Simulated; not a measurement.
# O3CeCr, a composed functional: a self-consistent calculation at fixed positions

Program: an electronic-structure code (development build), plane waves with its own PAW datasets. The cell is a known structure type with other elements put in, at an estimated volume. It was generated, and needn't be a real material.

## Input

Lengths are in Å, energies in eV and positions fractional. Keys for the starting density, mixing and convergence are left out.

```yaml
crystal:
  lattice:
    - [3.901005, 0.0, 0.0]
    - [0.0, 3.901005, 0.0]
    - [0.0, 0.0, 3.901005]
  atoms:
    - { symbol: O, position: [0.5, 0.5, 0.0] }
    - { symbol: O, position: [0.0, 0.5, 0.5] }
    - { symbol: O, position: [0.5, 0.0, 0.5] }
    - { symbol: Ce, position: [0.0, 0.0, 0.0] }
    - { symbol: Cr, position: [0.5, 0.5, 0.5] }
kpoints:
  mp_grid: { grid: [5, 5, 5], shift: [0.0, 0.0, 0.0] }
magnetization:
  spin_polarized: false
scf:
  occupations: { method: gaussian, width: 0.1635 }
hamiltonian:
  pseudopotentials: { kind: paw }
  xc: { exchange: r2scan, correlation: pbe }
basis:
  ecutwfc: 500
```

## Result

- Free energy: -11682.4027 eV per cell, -2336.4805 eV per atom (its zero depends on the PAW datasets)
- Energy extrapolated to zero smearing: -11682.3148 eV per cell
- Valence electrons: 44
- k-points at the start of the run: 63 (the crystal's symmetry wasn't imposed)
- Spin: not polarised

Electrons near each atom are the smooth valence density's integral over a sphere (radii in Å: O 0.95, Ce 1.40, Cr 1.40). The spheres may overlap, only waves up to 11 Å⁻¹ are summed, and the values aren't ionic charges.

| Atom | Electrons |
|---|---|
| O 1 | 5.76 |
| O 2 | 5.76 |
| O 3 | 5.76 |
| Ce 4 | 9.13 |
| Cr 5 | 14.46 |

Long-wave Fourier components of the smooth valence density, as the integral over the cell of the density times exp(-iG·r), in electrons:

| h k l | d, Å | Re | Im |
|---|---|---|---|
| 0 0 1 | 3.901 | -9.40 | 0.00 |
| 0 1 0 | 3.901 | -9.40 | 0.00 |
| 1 0 0 | 3.901 | -9.39 | 0.00 |
| 0 1 1 | 2.758 | 8.40 | 0.00 |
| 0 1 -1 | 2.758 | 8.40 | 0.00 |
| 1 0 1 | 2.758 | 8.41 | 0.00 |
| 1 0 -1 | 2.758 | 8.41 | 0.00 |
| 1 1 0 | 2.758 | 8.41 | 0.00 |
| 1 -1 0 | 2.758 | 8.41 | 0.00 |
| 1 1 1 | 2.252 | 5.58 | 0.00 |
| 1 1 -1 | 2.252 | 5.58 | 0.00 |
| 1 -1 1 | 2.252 | 5.58 | 0.00 |
| 1 -1 -1 | 2.252 | 5.58 | 0.00 |
| 0 0 2 | 1.950 | 16.5 | 0.00 |

This state isn't known to be the ground state. Spin polarisation was switched off, and a magnetic state may lie much lower.
